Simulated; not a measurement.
# Ba3P3Na3, a composed functional: a self-consistent calculation at fixed positions

Program: an electronic-structure code (development build), plane waves with its own PAW datasets. The cell is strained, with displaced atoms. It was generated, and needn't be a real material.

## Input

Lengths are in Å, energies in eV and positions fractional. Keys for the starting density, mixing and convergence are left out.

```yaml
crystal:
  lattice:
    - [4.045386, 6.9414, 0.133534]
    - [-4.047085, 6.942381, 0.040546]
    - [0.054762, 0.059189, 4.690475]
  atoms:
    - { symbol: Ba, position: [0.547874, 0.430229, 0.46921] }
    - { symbol: Ba, position: [0.418716, 8.4e-05, 0.505521] }
    - { symbol: Ba, position: [0.92894, 0.636139, 0.551312] }
    - { symbol: P, position: [0.34419, 0.313744, 0.095369] }
    - { symbol: P, position: [0.657371, 0.709579, 0.957121] }
    - { symbol: Na, position: [0.216714, 0.773803, 0.033834] }
    - { symbol: Na, position: [0.824193, 0.930571, 0.009557] }
    - { symbol: Na, position: [0.045548, 0.215949, 0.946639] }
    - { symbol: P, position: [0.011003, 0.984585, 0.509525] }
kpoints:
  mp_grid: { grid: [2, 2, 2], shift: [0, 0, 0] }
magnetization:
  spin_polarized: false
scf:
  occupations: { method: fermi_dirac }
hamiltonian:
  pseudopotentials: { kind: paw }
  xc: { preset: r2scan0, exx: 0.104 }
basis:
  ecutwfc: 500
```

## Result

The hybrid ran on the mesh above. Its free energy and density were then corrected to a 3×3×4 mesh, by adding the change that an r2SCAN run showed between the two meshes.

- Free energy: -24642.9773 eV per cell, -2738.1086 eV per atom (its zero depends on the PAW datasets)
- Valence electrons: 72
- k-points at the start of the run: 8
- Spin: not polarised

Electrons near each atom are the smooth valence density's integral over a sphere (radii in Å: Ba 1.40, P 1.39, Na 1.40). The spheres may overlap, only waves up to 11 Å⁻¹ are summed, and the values aren't ionic charges.

| Atom | Electrons |
|---|---|
| Ba 1 | 7.36 |
| Ba 2 | 7.41 |
| Ba 3 | 7.47 |
| P 4 | 4.39 |
| P 5 | 4.54 |
| Na 6 | 8.33 |
| Na 7 | 8.39 |
| Na 8 | 8.27 |
| P 9 | 4.37 |

Long-wave Fourier components of the smooth valence density, as the integral over the cell of the density times exp(-iG·r), in electrons:

| h k l | d, Å | Re | Im |
|---|---|---|---|
| 0 1 0 | 6.992 | 7.67 | 6.83 |
| 1 0 0 | 6.988 | 5.61 | -1.50 |
| 1 1 0 | 6.940 | 0.61 | 1.46 |
| 0 0 1 | 4.688 | 7.53 | 0.54 |
| 1 -1 0 | 4.045 | 9.49 | -2.86 |
| 1 2 0 | 4.018 | -7.91 | 2.14 |
| 2 1 0 | 4.015 | -5.38 | -5.99 |
| 1 0 1 | 3.954 | 7.29 | 1.83 |
| 1 1 1 | 3.931 | 9.02 | -3.19 |
| 0 1 -1 | 3.907 | 6.98 | 1.55 |
| 0 1 1 | 3.881 | 7.14 | 2.64 |
| 1 1 -1 | 3.841 | 0.03 | 4.21 |
| 1 0 -1 | 3.836 | 13.0 | -7.40 |
| 0 2 0 | 3.496 | -3.51 | 4.60 |

This state isn't known to be the ground state.
